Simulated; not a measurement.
# Bi2Ce2O2, B3LYP: a self-consistent calculation at fixed positions

Program: an electronic-structure code (development build), plane waves with its own PAW datasets. The cell is a known structure type with other elements put in, at an estimated volume. It was generated, and needn't be a real material.

## Input

Lengths are in Å, energies in eV and positions fractional. Keys for the starting density, mixing and convergence are left out.

```yaml
crystal:
  lattice:
    - [4.23771676, 0.0, 0.0]
    - [0.0, 4.23771676, 0.0]
    - [0.0, 0.0, 7.10724352]
  atoms:
    - { symbol: Bi, position: [0.25, 0.25, 0.6299], spin: 0.0 }
    - { symbol: Bi, position: [0.75, 0.75, 0.3701], spin: 0.0 }
    - { symbol: Ce, position: [0.25, 0.25, 0.17482], spin: 1.0 }
    - { symbol: Ce, position: [0.75, 0.75, 0.82518], spin: -1.0 }
    - { symbol: O, position: [0.25, 0.75, 0.0], spin: 0.0 }
    - { symbol: O, position: [0.75, 0.25, 0.0], spin: 0.0 }
kpoints:
  mp_grid: { grid: [4, 4, 3], shift: [0, 0, 0] }
magnetization:
  spin_polarized: true
scf:
  occupations: { method: cold, width: 0.0172 }
hamiltonian:
  pseudopotentials: { kind: paw }
  xc: b3lyp
basis:
  ecutwfc: 420
```

## Result

- Free energy: -39148.7610 eV per cell, -6524.7935 eV per atom (its zero depends on the PAW datasets)
- Energy extrapolated to zero smearing: -39148.7610 eV per cell
- Valence electrons: 66
- k-points at the start of the run: 12
- Spin: collinear
- Total spin moment of the cell: about 0.0 μB

Electrons near each atom are the smooth valence density's integral over a sphere (radii in Å: Bi 1.40, Ce 1.40, O 0.95). The spheres may overlap, only waves up to 11 Å⁻¹ are summed, and the values aren't ionic charges. The spin moments are the program's own, from other spheres that don't overlap.

| Atom | Electrons | Spin moment, μB |
|---|---|---|
| Bi 1 | 12.98 | -0.01 |
| Bi 2 | 12.97 | 0.00 |
| Ce 3 | 9.32 | 0.86 |
| Ce 4 | 9.32 | -0.86 |
| O 5 | 5.69 | 0.00 |
| O 6 | 5.69 | 0.00 |

Long-wave Fourier components of the smooth valence density, as its integral over the cell times exp(-iG·r), in electrons:

| h k l | d, Å | Re | Im |
|---|---|---|---|
| 0 0 1 | 7.107 | 2.43 | 0.00 |
| 0 1 1 | 3.640 | 3.07 | 0.00 |
| 0 1 -1 | 3.640 | -3.06 | 0.00 |
| 1 0 1 | 3.640 | 3.07 | 0.00 |
| 1 0 -1 | 3.640 | -3.07 | 0.00 |
| 0 0 2 | 3.554 | 2.12 | 0.00 |
| 1 1 0 | 2.997 | -15.8 | 0.01 |
| 1 -1 0 | 2.997 | 15.8 | 0.00 |
| 1 1 1 | 2.761 | 14.9 | 0.00 |
| 1 1 -1 | 2.761 | 14.9 | 0.00 |
| 1 -1 1 | 2.761 | -14.9 | 0.00 |
| 1 -1 -1 | 2.761 | -14.9 | 0.00 |
| 0 1 2 | 2.723 | -20.3 | 0.00 |
| 0 1 -2 | 2.723 | 20.3 | 0.00 |

This state isn't known to be the ground state. A hybrid can settle in a wrong state on a partly filled d or f shell, so these values are doubtful.
